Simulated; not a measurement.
# P4Lu4Al2, r2SCAN: a self-consistent calculation at fixed positions

Program: an electronic-structure code (development build), plane waves with its own PAW datasets. The cell is a known structure type with other elements put in, then strained and with its atoms displaced. It was generated, and needn't be a real material.

## Input

Lengths are in Å, energies in eV and positions fractional. Keys for the starting density, mixing and convergence are left out.

```yaml
crystal:
  lattice:
    - [4.884753, 2.79901, -0.171078]
    - [4.914053, -2.849133, -0.105828]
    - [2.119273, 0.077881, -7.620504]
  atoms:
    - { symbol: P, position: [0.294924, 0.984472, 0.984727] }
    - { symbol: P, position: [0.024542, 0.737291, 0.502237] }
    - { symbol: P, position: [0.693694, 0.99518, 0.999122] }
    - { symbol: P, position: [0.009722, 0.295191, 0.46829] }
    - { symbol: Lu, position: [0.495713, 0.193243, 0.688816] }
    - { symbol: Lu, position: [0.789352, 0.48632, 0.850064] }
    - { symbol: Lu, position: [0.485329, 0.765145, 0.360162] }
    - { symbol: Lu, position: [0.216469, 0.509792, 0.140585] }
    - { symbol: Al, position: [0.116346, 0.909621, 0.744352] }
    - { symbol: Al, position: [0.857422, 0.117042, 0.259404] }
kpoints:
  mp_grid: { grid: [4, 4, 3], shift: [0.5, 0.0, 0.5] }
magnetization:
  spin_polarized: false
scf:
  occupations: { method: fermi_dirac }
  lower_state_search: "off"
hamiltonian:
  pseudopotentials: { kind: paw }
  xc: r2scan
basis:
  ecutwfc: 500
```

## Result

- Free energy: -63098.8251 eV per cell, -6309.8825 eV per atom (its zero depends on the PAW datasets)
- Energy extrapolated to zero smearing: -63098.7373 eV per cell
- Valence electrons: 126
- k-points at the start of the run: 24
- Spin: not polarised

Electrons near each atom are the smooth valence density's integral over a sphere (radii in Å: P 1.39, Lu 1.40, Al 1.40). The spheres may overlap, only waves up to 11 Å⁻¹ are summed, and the values aren't ionic charges.

| Atom | Electrons |
|---|---|
| P 1 | 4.73 |
| P 2 | 4.58 |
| P 3 | 4.67 |
| P 4 | 4.49 |
| Lu 5 | 22.90 |
| Lu 6 | 22.79 |
| Lu 7 | 22.84 |
| Lu 8 | 22.80 |
| Al 9 | 2.09 |
| Al 10 | 2.00 |

Long-wave Fourier components of the smooth valence density, as its integral over the cell times exp(-iG·r), in electrons:

| h k l | d, Å | Re | Im |
|---|---|---|---|
| 0 0 1 | 7.556 | 4.71 | 4.17 |
| 0 1 0 | 4.871 | -24.6 | 1.04 |
| 1 0 0 | 4.801 | -25.7 | -3.37 |
| 1 1 0 | 4.683 | -13.9 | -1.51 |
| 1 1 1 | 4.641 | -3.39 | -0.71 |
| 1 0 1 | 4.409 | -12.0 | -2.06 |
| 0 1 1 | 4.368 | 11.8 | -0.69 |
| 0 1 -1 | 3.866 | -53.3 | -10.4 |
| 0 0 2 | 3.778 | -18.9 | 6.59 |
| 1 0 -1 | 3.770 | 46.6 | 3.71 |
| 1 1 -1 | 3.540 | -0.42 | 12.7 |
| 1 1 2 | 3.486 | 69.9 | -2.37 |
| 1 0 2 | 3.252 | -16.0 | -5.75 |
| 0 1 2 | 3.199 | -19.0 | 7.76 |

This state isn't known to be the ground state.
